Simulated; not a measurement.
# O2Cl2Ti2, PBE0: a self-consistent calculation at fixed positions

Program: an electronic-structure code (development build), plane waves with its own PAW datasets. The cell matches entry 1534961 of the Crystallography Open Database, at 1.050 times its volume per atom.

## Input

Lengths are in Å, energies in eV and positions fractional. Keys for the starting density, mixing and convergence are left out.

```yaml
crystal:
  lattice:
    - [3.84783248, 0.0, 0.0]
    - [0.0, 3.41589143, 0.0]
    - [0.0, 0.0, 8.17638994]
  atoms:
    - { symbol: O, position: [0.75, 0.75, 0.9446] }
    - { symbol: O, position: [0.25, 0.25, 0.0554] }
    - { symbol: Cl, position: [0.25, 0.25, 0.66804] }
    - { symbol: Cl, position: [0.75, 0.75, 0.33196] }
    - { symbol: Ti, position: [0.25, 0.75, 0.88068], spin: 1.0 }
    - { symbol: Ti, position: [0.75, 0.25, 0.11932], spin: 1.0 }
kpoints:
  mp_grid: { grid: [5, 5, 3], shift: [0, 0, 0] }
magnetization:
  spin_polarized: true
scf:
  occupations: { method: fermi_dirac, width: 0.0871 }
hamiltonian:
  pseudopotentials: { kind: paw }
  xc: pbe0
basis:
  ecutwfc: 420
```

## Result

- Free energy: -8304.1728 eV per cell, -1384.0288 eV per atom (its zero depends on the PAW datasets)
- Energy extrapolated to zero smearing: -8304.1728 eV per cell
- Valence electrons: 50
- k-points at the start of the run: 18
- Spin: collinear
- Total spin moment of the cell: about 2.0 μB

Electrons near each atom are the smooth valence density's integral over a sphere (radii in Å: O 0.95, Cl 1.28, Ti 1.40). The spheres may overlap, only waves up to 11 Å⁻¹ are summed, and the values aren't ionic charges. The spin moments are the program's own, from other spheres that don't overlap.

| Atom | Electrons | Spin moment, μB |
|---|---|---|
| O 1 | 5.78 | -0.01 |
| O 2 | 5.78 | -0.01 |
| Cl 3 | 6.28 | 0.00 |
| Cl 4 | 6.28 | 0.00 |
| Ti 5 | 11.07 | 0.71 |
| Ti 6 | 11.07 | 0.71 |

Long-wave Fourier components of the smooth valence density, as its integral over the cell times exp(-iG·r), in electrons:

| h k l | d, Å | Re | Im |
|---|---|---|---|
| 0 0 1 | 8.176 | 20.5 | 0.00 |
| 0 0 2 | 4.088 | 4.22 | 0.00 |
| 1 0 1 | 3.482 | 14.9 | 0.00 |
| 1 0 -1 | 3.482 | -14.9 | 0.00 |
| 0 1 1 | 3.152 | -6.64 | 0.00 |
| 0 1 -1 | 3.152 | 6.64 | 0.00 |
| 1 0 2 | 2.802 | 2.75 | 0.00 |
| 1 0 -2 | 2.802 | -2.75 | 0.00 |
| 0 0 3 | 2.725 | 2.04 | 0.00 |
| 0 1 2 | 2.621 | -22.8 | 0.00 |
| 0 1 -2 | 2.621 | 22.8 | 0.00 |
| 1 1 0 | 2.554 | -0.77 | 0.00 |
| 1 -1 0 | 2.554 | 0.77 | 0.00 |
| 1 1 1 | 2.438 | 3.92 | 0.00 |

This state isn't known to be the ground state. A hybrid can settle in a wrong state on a partly filled d or f shell, so these values are doubtful.
